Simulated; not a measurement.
# Be2K2F8Pb, RPBE: a self-consistent calculation at fixed positions

Program: an electronic-structure code (development build), plane waves with its own PAW datasets. The cell is strained, with displaced atoms. It was generated, and needn't be a real material.

## Input

Lengths are in Å, energies in eV and positions fractional. Keys for the starting density, mixing and convergence are left out.

```yaml
crystal:
  lattice:
    - [5.4948, -0.004084, -0.013114]
    - [-2.750937, 4.727339, 0.008522]
    - [-2.765007, 1.57998, 6.76511]
  atoms:
    - { symbol: Be, position: [0.401442, 0.581099, 0.21937] }
    - { symbol: Be, position: [0.596422, 0.390067, 0.779962] }
    - { symbol: K, position: [0.210198, 0.802022, 0.607573] }
    - { symbol: K, position: [0.803262, 0.218462, 0.372097] }
    - { symbol: F, position: [0.334021, 0.666778, 0.994943] }
    - { symbol: F, position: [0.678447, 0.327451, 0.024579] }
    - { symbol: Pb, position: [0.005164, 4.3e-05, 0.010885] }
    - { symbol: F, position: [0.255275, 0.726961, 0.29086] }
    - { symbol: F, position: [0.297258, 0.250262, 0.294378] }
    - { symbol: F, position: [0.732922, 0.733514, 0.281544] }
    - { symbol: F, position: [0.750112, 0.302745, 0.704393] }
    - { symbol: F, position: [0.25659, 0.271358, 0.694047] }
    - { symbol: F, position: [0.719001, 0.726572, 0.713442] }
kpoints:
  mp_grid: { grid: [4, 4, 3], shift: [0.0, 0.0, 0.0] }
magnetization:
  spin_polarized: false
scf:
  occupations: { method: methfessel_paxton, width: 0.1586 }
  lower_state_search: "off"
hamiltonian:
  pseudopotentials: { kind: paw }
  xc: rpbe
basis:
  ecutwfc: 420
```

## Result

- Free energy: -21692.0792 eV per cell, -1668.6215 eV per atom (its zero depends on the PAW datasets)
- Energy extrapolated to zero smearing: -21692.0792 eV per cell
- Valence electrons: 92
- k-points at the start of the run: 26
- Spin: not polarised

Electrons near each atom are the smooth valence density's integral over a sphere (radii in Å: Be 1.31, K 1.40, F 0.96, Pb 1.40). The spheres may overlap, only waves up to 11 Å⁻¹ are summed, and the values aren't ionic charges.

| Atom | Electrons |
|---|---|
| Be 1 | 5.63 |
| Be 2 | 5.56 |
| K 3 | 7.87 |
| K 4 | 7.90 |
| F 5 | 6.78 |
| F 6 | 6.75 |
| Pb 7 | 11.67 |
| F 8 | 6.75 |
| F 9 | 6.79 |
| F 10 | 6.79 |
| F 11 | 6.80 |
| F 12 | 6.77 |
| F 13 | 6.78 |

Long-wave Fourier components of the smooth valence density, as its integral over the cell times exp(-iG·r), in electrons:

| h k l | d, Å | Re | Im |
|---|---|---|---|
| 0 0 1 | 6.758 | 3.70 | -2.55 |
| 1 -1 -1 | 4.633 | 2.37 | 0.48 |
| 1 0 0 | 4.618 | 2.07 | -0.10 |
| 0 1 0 | 4.601 | 0.26 | -0.24 |
| 1 0 -1 | 4.305 | 5.40 | 1.16 |
| 1 -1 0 | 4.296 | 5.21 | -2.06 |
| 0 1 1 | 4.284 | 5.44 | -1.10 |
| 1 -1 -2 | 3.475 | -2.01 | 2.60 |
| 1 0 1 | 3.458 | -2.31 | 1.80 |
| 0 1 -1 | 3.455 | -1.59 | 2.70 |
| 0 0 2 | 3.379 | -10.6 | -3.77 |
| 1 0 -2 | 3.089 | 9.60 | -2.13 |
| 0 1 2 | 3.078 | 9.78 | 0.17 |
| 1 -1 1 | 3.078 | 9.33 | 1.69 |

This state isn't known to be the ground state.
